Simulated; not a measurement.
# In2Br2Mg, r2SCAN: a self-consistent calculation at fixed positions

Program: an electronic-structure code (development build), plane waves with its own PAW datasets. The cell is a known structure type with other elements put in, at an estimated volume. It was generated, and needn't be a real material.

## Input

Lengths are in Å, energies in eV and positions fractional. Keys for the starting density, mixing and convergence are left out.

```yaml
crystal:
  lattice:
    - [4.377451, 0.0, 0.0]
    - [-2.188726, 3.790987, 0.0]
    - [0.0, 0.0, 7.540312]
  atoms:
    - { symbol: In, position: [0.33333, 0.66667, 0.3773] }
    - { symbol: In, position: [0.66667, 0.33333, 0.6227] }
    - { symbol: Br, position: [0.33333, 0.66667, 0.7346] }
    - { symbol: Br, position: [0.66667, 0.33333, 0.2654] }
    - { symbol: Mg, position: [0.0, 0.0, 0.0] }
kpoints:
  mp_grid: { grid: [5, 5, 3], shift: [0.0, 0.0, 0.5] }
magnetization:
  spin_polarized: false
scf:
  occupations: { method: fermi_dirac }
  lower_state_search: "off"
hamiltonian:
  pseudopotentials: { kind: paw }
  xc: r2scan
basis:
  ecutwfc: 500
```

## Result

- Free energy: -18732.4433 eV per cell, -3746.4887 eV per atom (its zero depends on the PAW datasets)
- Energy extrapolated to zero smearing: -18732.4197 eV per cell
- Valence electrons: 50
- k-points at the start of the run: 12
- Spin: not polarised

Electrons near each atom are the smooth valence density's integral over a sphere (radii in Å: In 1.40, Br 1.40, Mg 1.40). The spheres may overlap, only waves up to 11 Å⁻¹ are summed, and the values aren't ionic charges.

| Atom | Electrons |
|---|---|
| In 1 | 11.64 |
| In 2 | 11.64 |
| Br 3 | 6.29 |
| Br 4 | 6.29 |
| Mg 5 | 8.71 |

Long-wave Fourier components of the smooth valence density, as its integral over the cell times exp(-iG·r), in electrons:

| h k l | d, Å | Re | Im |
|---|---|---|---|
| 0 0 1 | 7.540 | -8.73 | 0.00 |
| 1 0 0 | 3.791 | -5.26 | 0.00 |
| 1 -1 0 | 3.791 | -5.26 | 0.00 |
| 0 1 0 | 3.791 | -5.26 | 0.00 |
| 0 0 2 | 3.770 | 0.55 | 0.00 |
| 1 0 1 | 3.387 | 9.65 | 0.00 |
| 1 0 -1 | 3.387 | 17.8 | 0.00 |
| 1 -1 1 | 3.387 | 17.8 | 0.00 |
| 1 -1 -1 | 3.387 | 9.65 | 0.00 |
| 0 1 1 | 3.387 | 17.8 | 0.00 |
| 0 1 -1 | 3.387 | 9.65 | 0.00 |
| 0 1 2 | 2.673 | -2.36 | 0.00 |
| 0 1 -2 | 2.673 | 19.7 | 0.00 |
| 1 0 2 | 2.673 | 19.7 | 0.00 |

This state isn't known to be the ground state.
